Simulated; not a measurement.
# LaBi2O4I, PBE: a self-consistent calculation at fixed positions

Program: an electronic-structure code (development build), plane waves with its own PAW datasets. The cell is strained, with displaced atoms. It was generated, and needn't be a real material.

## Input

Lengths are in Å, energies in eV and positions fractional. Keys for the starting density, mixing and convergence are left out.

```yaml
crystal:
  lattice:
    - [3.956763, 0.030887, -0.016607]
    - [0.030887, 3.917704, 0.010842]
    - [-0.040079, 0.026166, 9.52918]
  atoms:
    - { symbol: La, position: [0.999664, 0.992684, 0.001673] }
    - { symbol: Bi, position: [0.506888, 0.496842, 0.73048] }
    - { symbol: Bi, position: [0.495063, 0.481631, 0.271834] }
    - { symbol: O, position: [0.504777, 0.997583, 0.842085] }
    - { symbol: O, position: [0.005967, 0.501382, 0.85266] }
    - { symbol: O, position: [0.495994, 0.991858, 0.154938] }
    - { symbol: O, position: [0.007292, 0.493606, 0.150988] }
    - { symbol: I, position: [0.004149, 0.999603, 0.502548] }
kpoints:
  mp_grid: { grid: [5, 5, 2], shift: [0.0, 0.0, 0.0] }
magnetization:
  spin_polarized: false
scf:
  occupations: { method: fermi_dirac }
  lower_state_search: "off"
hamiltonian:
  pseudopotentials: { kind: paw }
  xc: pbe
basis:
  ecutwfc: 420
```

## Result

- Free energy: -40830.6465 eV per cell, -5103.8308 eV per atom (its zero depends on the PAW datasets)
- Energy extrapolated to zero smearing: -40830.6464 eV per cell
- Valence electrons: 82
- k-points at the start of the run: 26
- Spin: not polarised

Electrons near each atom are the smooth valence density's integral over a sphere (radii in Å: La 1.40, Bi 1.40, O 0.95, I 1.40). The spheres may overlap, only waves up to 11 Å⁻¹ are summed, and the values aren't ionic charges.

| Atom | Electrons |
|---|---|
| La 1 | 8.35 |
| Bi 2 | 12.71 |
| Bi 3 | 12.70 |
| O 4 | 5.69 |
| O 5 | 5.68 |
| O 6 | 5.69 |
| O 7 | 5.68 |
| I 8 | 15.14 |

Long-wave Fourier components of the smooth valence density, as the integral over the cell of the density times exp(-iG·r), in electrons:

| h k l | d, Å | Re | Im |
|---|---|---|---|
| 0 0 1 | 9.529 | 3.64 | 0.17 |
| 0 0 2 | 4.764 | -8.31 | -0.27 |
| 1 0 0 | 3.956 | -1.37 | -0.59 |
| 0 1 0 | 3.917 | -1.32 | -0.84 |
| 1 0 -1 | 3.665 | -2.43 | 0.07 |
| 1 0 1 | 3.643 | -4.31 | 0.06 |
| 0 1 1 | 3.630 | -5.07 | 0.66 |
| 0 1 -1 | 3.616 | -3.24 | 0.31 |
| 0 0 3 | 3.176 | -17.9 | 0.28 |
| 1 0 -2 | 3.057 | 30.9 | 0.24 |
| 0 1 2 | 3.034 | 29.0 | 0.42 |
| 1 0 2 | 3.031 | 30.3 | -0.76 |
| 0 1 -2 | 3.018 | 28.5 | 1.90 |
| 1 1 0 | 2.806 | 10.3 | 0.80 |

This state isn't known to be the ground state.
